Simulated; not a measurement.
# Cu2O2, a composed functional: a self-consistent calculation at fixed positions

Program: an electronic-structure code (development build), plane waves with its own PAW datasets. The cell is strained, with displaced atoms. It was generated, and needn't be a real material.

## Input

Lengths are in Å, energies in eV and positions fractional. Keys for the starting density, mixing and convergence are left out.

```yaml
crystal:
  lattice:
    - [2.29041, 1.716052, 0.0185]
    - [2.185312, -1.574594, 0.029867]
    - [0.683553, 0.039804, -5.100008]
  atoms:
    - { symbol: Cu, position: [0.522455, 0.03429, 0.049804], spin: 1.0 }
    - { symbol: Cu, position: [0.026747, 0.434982, 0.552064], spin: -1.0 }
    - { symbol: O, position: [0.500559, 0.604403, 0.74798], spin: 0.0 }
    - { symbol: O, position: [0.573693, 0.431421, 0.269723], spin: 0.0 }
kpoints:
  mp_grid: { grid: [7, 7, 4], shift: [0, 0, 0] }
magnetization:
  spin_polarized: true
scf:
  occupations: { method: gaussian, width: 0.0662 }
hamiltonian:
  pseudopotentials: { kind: paw }
  xc:
    exchange: pbe
    correlation: pbe
    exx: { coeff: 0.378, omega: 0.169 }
basis:
  ecutwfc: 420
```

## Result

- Free energy: -14378.7250 eV per cell, -3594.6813 eV per atom (its zero depends on the PAW datasets)
- Energy extrapolated to zero smearing: -14378.7250 eV per cell
- Valence electrons: 50
- k-points at the start of the run: 99
- Spin: collinear
- Total spin moment of the cell: about 0.0 μB

Electrons near each atom are the smooth valence density's integral over a sphere (radii in Å: Cu 1.40, O 0.95). The spheres may overlap, only waves up to 11 Å⁻¹ are summed, and the values aren't ionic charges. The spin moments are the program's own, from other spheres that don't overlap.

| Atom | Electrons | Spin moment, μB |
|---|---|---|
| Cu 1 | 19.70 | 0.71 |
| Cu 2 | 19.53 | -0.73 |
| O 3 | 5.90 | -0.03 |
| O 4 | 5.93 | 0.05 |

Long-wave Fourier components of the smooth valence density, as its integral over the cell times exp(-iG·r), in electrons:

| h k l | d, Å | Re | Im |
|---|---|---|---|
| 0 0 1 | 5.107 | -0.68 | 0.27 |
| 1 0 0 | 2.722 | -8.05 | 1.55 |
| 0 1 0 | 2.565 | -6.01 | -7.38 |
| 0 0 2 | 2.554 | 13.4 | -15.1 |
| 1 0 1 | 2.487 | -21.2 | 11.4 |
| 0 1 1 | 2.354 | 20.3 | -4.84 |
| 1 0 -1 | 2.325 | -26.1 | -3.95 |
| 0 1 -1 | 2.235 | 25.4 | 9.18 |
| 1 1 0 | 2.218 | -17.2 | -0.87 |
| 1 1 1 | 2.131 | 4.01 | 5.75 |
| 1 1 -1 | 1.950 | -3.85 | 7.12 |
| 1 0 2 | 1.943 | 4.72 | -2.27 |
| 0 1 2 | 1.871 | 1.67 | -6.55 |
| 1 0 -2 | 1.791 | 5.14 | -0.56 |

This state isn't known to be the ground state.
